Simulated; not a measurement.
# Ag4P6IBr, r2SCAN: a self-consistent calculation at fixed positions

Program: an electronic-structure code (development build), plane waves with its own PAW datasets. The cell is a crystal's, with a point defect. It was generated, and needn't be a real material.

## Input

Lengths are in Å, energies in eV and positions fractional. Keys for the starting density, mixing and convergence are left out.

```yaml
crystal:
  lattice:
    - [4.074347, 4.577758, -0.003387]
    - [4.073431, -4.576944, -0.000922]
    - [1.362859, 0.002146, -7.469375]
  atoms:
    - { symbol: Ag, position: [0.157406, 0.858018, 0.973107] }
    - { symbol: Ag, position: [0.853648, 0.133319, 0.498379] }
    - { symbol: Ag, position: [0.642528, 0.37778, 0.912884] }
    - { symbol: Ag, position: [0.355477, 0.632996, 0.428156] }
    - { symbol: P, position: [0.179401, 0.101569, 0.688017] }
    - { symbol: P, position: [0.096438, 0.142182, 0.192448] }
    - { symbol: P, position: [0.043097, 0.433066, 0.002928] }
    - { symbol: P, position: [0.458866, 0.051706, 0.502056] }
    - { symbol: P, position: [0.408329, 0.320112, 0.209558] }
    - { symbol: P, position: [0.337193, 0.425684, 0.7067] }
    - { symbol: I, position: [0.663994, 0.88898, 0.926647] }
    - { symbol: Br, position: [0.854505, 0.612912, 0.433591] }
kpoints:
  mp_grid: { grid: [3, 3, 3], shift: [0.5, 0.5, 0.0] }
magnetization:
  spin_polarized: false
scf:
  occupations: { method: fermi_dirac, width: 0.043 }
  lower_state_search: "off"
hamiltonian:
  pseudopotentials: { kind: paw }
  xc: r2scan
total_charge: 1
basis:
  ecutwfc: 500
```

## Result

- Free energy: -45297.0781 eV per cell, -3774.7565 eV per atom (its zero depends on the PAW datasets)
- Energy extrapolated to zero smearing: -45297.0571 eV per cell
- Valence electrons: 129
- k-points at the start of the run: 14
- Spin: not polarised

Electrons near each atom are the smooth valence density's integral over a sphere (radii in Å: Ag 1.40, P 1.39, I 1.40, Br 1.40). The spheres may overlap, only waves up to 11 Å⁻¹ are summed, and the values aren't ionic charges.

| Atom | Electrons |
|---|---|
| Ag 1 | 18.00 |
| Ag 2 | 17.98 |
| Ag 3 | 17.97 |
| Ag 4 | 17.97 |
| P 5 | 4.77 |
| P 6 | 4.66 |
| P 7 | 4.30 |
| P 8 | 4.43 |
| P 9 | 4.44 |
| P 10 | 4.53 |
| I 11 | 14.98 |
| Br 12 | 5.96 |

Long-wave Fourier components of the smooth valence density, as its integral over the cell times exp(-iG·r), in electrons:

| h k l | d, Å | Re | Im |
|---|---|---|---|
| 0 0 1 | 7.469 | 6.96 | 8.55 |
| 1 0 0 | 6.030 | -5.90 | 3.34 |
| 0 1 0 | 6.030 | 5.90 | 1.33 |
| 1 0 1 | 5.038 | -14.5 | -0.65 |
| 0 1 1 | 5.036 | 10.0 | 13.7 |
| 1 -1 0 | 4.577 | -3.32 | 8.23 |
| 0 1 -1 | 4.410 | 1.75 | 2.42 |
| 1 0 -1 | 4.409 | 7.56 | 7.51 |
| 1 1 0 | 4.007 | 37.1 | 1.96 |
| 1 -1 1 | 3.904 | 9.63 | -35.8 |
| 1 -1 -1 | 3.902 | -7.52 | -36.2 |
| 1 1 1 | 3.830 | -7.82 | -1.41 |
| 0 0 2 | 3.734 | 50.4 | 35.3 |
| 1 0 2 | 3.388 | -6.10 | -5.22 |

This state isn't known to be the ground state.
